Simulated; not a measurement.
# MnBi2Te4, PBE: a self-consistent calculation at fixed positions

Program: an electronic-structure code (development build), plane waves with its own PAW datasets. The cell is strained, with displaced atoms. It was generated, and needn't be a real material.

## Input

Lengths are in Å, energies in eV and positions fractional. Keys for the starting density, mixing and convergence are left out.

```yaml
crystal:
  lattice:
    - [2.128755, 3.678068, 0.039612]
    - [-2.163309, 3.698017, 0.069144]
    - [-0.08141, -2.261113, 13.376961]
  atoms:
    - { symbol: Mn, position: [0.018785, 0.977615, 0.992328] }
    - { symbol: Bi, position: [0.422798, 0.428906, 0.283451] }
    - { symbol: Bi, position: [0.560071, 0.574315, 0.72552] }
    - { symbol: Te, position: [0.122593, 0.140873, 0.405848] }
    - { symbol: Te, position: [0.854582, 0.882231, 0.606128] }
    - { symbol: Te, position: [0.317723, 0.274377, 0.877863] }
    - { symbol: Te, position: [0.693405, 0.749799, 0.111823] }
kpoints:
  mp_grid: { grid: [5, 5, 2], shift: [0.0, 0.0, 0.5] }
magnetization:
  spin_polarized: false
scf:
  occupations: { method: fermi_dirac }
  lower_state_search: "off"
hamiltonian:
  pseudopotentials: { kind: paw }
  xc: pbe
basis:
  ecutwfc: 420
```

## Result

- Free energy: -56610.5107 eV per cell, -8087.2158 eV per atom (its zero depends on the PAW datasets)
- Energy extrapolated to zero smearing: -56610.3479 eV per cell
- Valence electrons: 109
- k-points at the start of the run: 25
- Spin: not polarised

Electrons near each atom are the smooth valence density's integral over a sphere (radii in Å: Mn 1.40, Bi 1.40, Te 1.40). The spheres may overlap, only waves up to 11 Å⁻¹ are summed, and the values aren't ionic charges.

| Atom | Electrons |
|---|---|
| Mn 1 | 14.03 |
| Bi 2 | 12.73 |
| Bi 3 | 12.77 |
| Te 4 | 14.10 |
| Te 5 | 14.12 |
| Te 6 | 14.08 |
| Te 7 | 14.04 |

Long-wave Fourier components of the smooth valence density, as its integral over the cell times exp(-iG·r), in electrons:

| h k l | d, Å | Re | Im |
|---|---|---|---|
| 0 0 1 | 13.408 | 7.43 | 2.54 |
| 0 0 2 | 6.704 | 1.29 | 2.19 |
| 0 0 3 | 4.469 | 16.6 | -1.43 |
| 0 1 0 | 3.717 | 7.85 | 0.86 |
| 1 0 0 | 3.680 | 0.56 | -0.95 |
| 1 1 -1 | 3.662 | 1.57 | 0.19 |
| 1 1 0 | 3.645 | 2.20 | 2.96 |
| 0 1 -1 | 3.644 | 4.16 | 3.08 |
| 1 0 -1 | 3.632 | 0.37 | 0.05 |
| 0 1 1 | 3.523 | -1.63 | 4.06 |
| 1 0 1 | 3.471 | -6.75 | -1.63 |
| 1 1 -2 | 3.429 | -7.35 | -4.19 |
| 1 1 1 | 3.389 | -8.10 | 2.96 |
| 1 0 -2 | 3.354 | -6.88 | -0.57 |

This state isn't known to be the ground state.
